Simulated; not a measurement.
# Ge, r2SCAN: a self-consistent calculation at fixed positions

Program: an electronic-structure code (development build), plane waves with its own PAW datasets. The system is an isolated atom, molecule or cluster in a periodic box.

## Input

Lengths are in Å, energies in eV and positions fractional. Keys for the starting density, mixing and convergence are left out.

```yaml
crystal:
  lattice:
    - [10.728673, 0.0, 0.0]
    - [0.0, 9.127437, 0.0]
    - [0.0, 0.0, 8.263729]
  atoms:
    - { symbol: Ge, position: [0.739091, 0.513482, 0.677318] }
kpoints:
  mp_grid: { grid: [1, 1, 1], shift: [0.0, 0.0, 0.0] }
magnetization:
  spin_polarized: false
scf:
  occupations: { method: fermi_dirac }
  lower_state_search: "off"
hamiltonian:
  pseudopotentials: { kind: paw }
  xc: r2scan
basis:
  ecutwfc: 500
```

## Result

- Free energy: -4298.1736 eV per cell, -4298.1736 eV per atom (its zero depends on the PAW datasets)
- Energy extrapolated to zero smearing: -4297.9828 eV per cell
- Valence electrons: 14
- k-points at the start of the run: 1
- Spin: not polarised

Electrons near each atom are the smooth valence density's integral over a sphere (radii in Å: Ge 1.40). The spheres may overlap, only waves up to 11 Å⁻¹ are summed, and the values aren't ionic charges.

| Atom | Electrons |
|---|---|
| Ge 1 | 12.31 |

Long-wave Fourier components of the smooth valence density, as its integral over the cell times exp(-iG·r), in electrons:

| h k l | d, Å | Re | Im |
|---|---|---|---|
| 1 0 0 | 10.729 | -0.92 | 13.4 |
| 0 1 0 | 9.127 | -13.2 | 1.12 |
| 0 0 1 | 8.264 | -5.77 | 11.8 |
| 1 1 0 | 6.952 | -0.21 | -12.7 |
| 1 -1 0 | 6.952 | 1.95 | -12.6 |
| 1 0 1 | 6.547 | -10.9 | -6.33 |
| 1 0 -1 | 6.547 | 11.7 | -4.78 |
| 0 1 1 | 6.126 | 4.53 | -11.6 |
| 0 1 -1 | 6.126 | 6.42 | 10.7 |
| 2 0 0 | 5.364 | -11.9 | -1.65 |
| 1 1 1 | 5.320 | 10.9 | 5.13 |
| 1 1 -1 | 5.320 | -10.7 | 5.48 |
| 1 -1 1 | 5.320 | 9.87 | 6.90 |
| 1 -1 -1 | 5.320 | -11.5 | 3.60 |

This state isn't known to be the ground state.
